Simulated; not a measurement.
# Ba2S6Ta2, r2SCAN: a self-consistent calculation at fixed positions

Program: an electronic-structure code (development build), plane waves with its own PAW datasets. The cell is a slab in vacuum. It was generated, and needn't be a real material.

## Input

Lengths are in Å, energies in eV and positions fractional. Keys for the starting density, mixing and convergence are left out.

```yaml
crystal:
  lattice:
    - [6.829292, 0.0, 0.0]
    - [3.500234, -5.995314, 0.0]
    - [0.0, 0.0, 18.510872]
  atoms:
    - { symbol: Ba, position: [0.678447, 0.669916, 0.045859] }
    - { symbol: Ba, position: [0.323217, 0.344181, 0.198112] }
    - { symbol: S, position: [0.309616, 0.856882, 0.201831] }
    - { symbol: S, position: [0.163866, 0.672421, 0.034826] }
    - { symbol: S, position: [0.81936, 0.845348, 0.201547] }
    - { symbol: S, position: [0.650175, 0.183269, 0.046296] }
    - { symbol: S, position: [0.818274, 0.354277, 0.199404] }
    - { symbol: S, position: [0.1549, 0.172506, 0.041615] }
    - { symbol: Ta, position: [0.999842, 0.006374, 0.122971] }
    - { symbol: Ta, position: [0.993335, 0.025487, 0.276812] }
kpoints:
  mp_grid: { grid: [3, 3, 1], shift: [0.0, 0.0, 0.0] }
magnetization:
  spin_polarized: false
scf:
  occupations: { method: fermi_dirac }
  lower_state_search: "off"
hamiltonian:
  pseudopotentials: { kind: paw }
  xc: r2scan
basis:
  ecutwfc: 500
```

## Result

- Free energy: -37261.6981 eV per cell, -3726.1698 eV per atom (its zero depends on the PAW datasets)
- Energy extrapolated to zero smearing: -37261.6063 eV per cell
- Valence electrons: 82
- k-points at the start of the run: 5
- Spin: not polarised

Electrons near each atom are the smooth valence density's integral over a sphere (radii in Å: Ba 1.40, S 1.32, Ta 1.40). The spheres may overlap, only waves up to 11 Å⁻¹ are summed, and the values aren't ionic charges.

| Atom | Electrons |
|---|---|
| Ba 1 | 7.27 |
| Ba 2 | 7.29 |
| S 3 | 5.55 |
| S 4 | 5.19 |
| S 5 | 5.37 |
| S 6 | 5.23 |
| S 7 | 5.40 |
| S 8 | 5.26 |
| Ta 9 | 11.22 |
| Ta 10 | 11.16 |

Long-wave Fourier components of the smooth valence density, as its integral over the cell times exp(-iG·r), in electrons:

| h k l | d, Å | Re | Im |
|---|---|---|---|
| 0 0 1 | 18.511 | 41.9 | -54.5 |
| 0 0 2 | 9.255 | -9.38 | -35.9 |
| 0 0 3 | 6.170 | -4.73 | -1.52 |
| 0 1 0 | 5.995 | 18.6 | -2.40 |
| 1 1 0 | 5.971 | 18.5 | -1.40 |
| 1 0 0 | 5.898 | 19.7 | 0.42 |
| 0 1 1 | 5.704 | 0.81 | -15.5 |
| 0 1 -1 | 5.704 | 7.21 | 16.7 |
| 1 1 1 | 5.682 | 3.54 | -16.3 |
| 1 1 -1 | 5.682 | 4.76 | 15.0 |
| 1 0 1 | 5.619 | 4.72 | -15.4 |
| 1 0 -1 | 5.619 | 5.24 | 17.1 |
| 0 1 2 | 5.032 | -10.1 | -1.67 |
| 0 1 -2 | 5.032 | -8.62 | 9.04 |

This state isn't known to be the ground state.
